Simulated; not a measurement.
# F6AgMnCs2, r2SCAN: a self-consistent calculation at fixed positions

Program: an electronic-structure code (development build), plane waves with its own PAW datasets. The cell is a slab in vacuum. It was generated, and needn't be a real material.

## Input

Lengths are in Å, energies in eV and positions fractional. Keys for the starting density, mixing and convergence are left out.

```yaml
crystal:
  lattice:
    - [6.520721, 0.0, 0.0]
    - [3.440898, 5.413307, 0.0]
    - [0.0, 0.0, 12.589643]
  atoms:
    - { symbol: F, position: [0.22103, 0.847939, 0.045951] }
    - { symbol: F, position: [0.477285, 0.388293, 0.251222] }
    - { symbol: F, position: [0.022238, 0.380914, 0.253769] }
    - { symbol: F, position: [0.829022, 0.813868, 0.047182] }
    - { symbol: F, position: [0.821639, 0.26394, 0.031587] }
    - { symbol: F, position: [0.460782, 0.972847, 0.252327] }
    - { symbol: Ag, position: [0.650688, 0.586715, 0.134985] }
    - { symbol: Mn, position: [0.291826, 0.247216, 0.342027] }
    - { symbol: Cs, position: [0.30234, 0.272636, 0.057446] }
    - { symbol: Cs, position: [0.983885, 0.931591, 0.249525] }
kpoints:
  mp_grid: { grid: [3, 4, 1], shift: [0.5, 0.5, 0.0] }
magnetization:
  spin_polarized: false
scf:
  occupations: { method: fermi_dirac }
  lower_state_search: "off"
hamiltonian:
  pseudopotentials: { kind: paw }
  xc: r2scan
basis:
  ecutwfc: 500
```

## Result

- Free energy: -27735.6829 eV per cell, -2773.5683 eV per atom (its zero depends on the PAW datasets)
- Energy extrapolated to zero smearing: -27735.4670 eV per cell
- Valence electrons: 94
- k-points at the start of the run: 6
- Spin: not polarised

Electrons near each atom are the smooth valence density's integral over a sphere (radii in Å: F 0.96, Ag 1.40, Mn 1.40, Cs 1.40). The spheres may overlap, only waves up to 11 Å⁻¹ are summed, and the values aren't ionic charges.

| Atom | Electrons |
|---|---|
| F 1 | 6.57 |
| F 2 | 6.66 |
| F 3 | 6.72 |
| F 4 | 6.58 |
| F 5 | 6.59 |
| F 6 | 6.71 |
| Ag 7 | 17.68 |
| Mn 8 | 14.46 |
| Cs 9 | 6.69 |
| Cs 10 | 6.68 |

Long-wave Fourier components of the smooth valence density, as its integral over the cell times exp(-iG·r), in electrons:

| h k l | d, Å | Re | Im |
|---|---|---|---|
| 0 0 1 | 12.590 | 32.4 | -63.4 |
| 0 0 2 | 6.295 | -11.9 | -18.6 |
| 1 1 0 | 5.668 | -10.9 | -9.79 |
| 1 0 0 | 5.503 | -7.99 | -2.52 |
| 0 1 0 | 5.413 | -6.59 | -10.6 |
| 1 1 1 | 5.168 | 3.26 | 0.88 |
| 1 1 -1 | 5.168 | 17.1 | -22.2 |
| 1 0 1 | 5.042 | -3.45 | 24.6 |
| 1 0 -1 | 5.042 | 5.16 | 6.02 |
| 0 1 1 | 4.973 | -13.8 | 18.5 |
| 0 1 -1 | 4.973 | 5.27 | 4.92 |
| 1 1 2 | 4.212 | -5.59 | -12.0 |
| 1 1 -2 | 4.212 | 25.9 | 12.3 |
| 0 0 3 | 4.197 | 16.0 | -4.05 |

This state isn't known to be the ground state.
